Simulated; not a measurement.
# YCd, PBE: a self-consistent calculation at fixed positions

Program: an electronic-structure code (development build), plane waves with its own PAW datasets. The cell is a known structure type with other elements put in, then strained and with its atoms displaced. It was generated, and needn't be a real material.

## Input

Lengths are in Å, energies in eV and positions fractional. Keys for the starting density, mixing and convergence are left out.

```yaml
crystal:
  lattice:
    - [3.567543, 0.032506, -0.048136]
    - [0.032506, 3.590059, 0.023926]
    - [-0.048136, 0.023926, 3.575834]
  atoms:
    - { symbol: "Y", position: [0.418604, 0.551847, 0.507368] }
    - { symbol: Cd, position: [0.014061, 0.993193, 0.027233] }
kpoints:
  mp_grid: { grid: [5, 5, 5], shift: [0.0, 0.0, 0.0] }
magnetization:
  spin_polarized: false
scf:
  occupations: { method: fermi_dirac }
  lower_state_search: "off"
hamiltonian:
  pseudopotentials: { kind: paw }
  xc: pbe
basis:
  ecutwfc: 420
```

## Result

- Free energy: -12103.2117 eV per cell, -6051.6059 eV per atom (its zero depends on the PAW datasets)
- Energy extrapolated to zero smearing: -12103.1709 eV per cell
- Valence electrons: 31
- k-points at the start of the run: 63
- Spin: not polarised

Electrons near each atom are the smooth valence density's integral over a sphere (radii in Å: Y 1.40, Cd 1.40). The spheres may overlap, only waves up to 11 Å⁻¹ are summed, and the values aren't ionic charges.

| Atom | Electrons |
|---|---|
| Y 1 | 9.00 |
| Cd 2 | 19.00 |

Long-wave Fourier components of the smooth valence density, as the integral over the cell of the density times exp(-iG·r), in electrons:

| h k l | d, Å | Re | Im |
|---|---|---|---|
| 0 1 0 | 3.589 | 9.01 | 2.69 |
| 0 0 1 | 3.575 | 8.47 | -2.27 |
| 1 0 0 | 3.566 | 9.44 | -4.43 |
| 1 0 -1 | 2.560 | 15.5 | 3.23 |
| 1 1 0 | 2.554 | 16.0 | 0.24 |
| 0 1 1 | 2.550 | 15.7 | -3.05 |
| 0 1 -1 | 2.516 | 15.4 | 1.35 |
| 1 -1 0 | 2.507 | 14.3 | 1.52 |
| 1 0 1 | 2.491 | 14.9 | -1.15 |
| 1 1 -1 | 2.087 | 6.48 | 0.48 |
| 1 -1 -1 | 2.081 | 7.57 | -2.05 |
| 1 1 1 | 2.068 | 6.22 | -2.48 |
| 1 -1 1 | 2.025 | 6.74 | -4.88 |
| 0 2 0 | 1.795 | 9.69 | -0.67 |

This state isn't known to be the ground state.
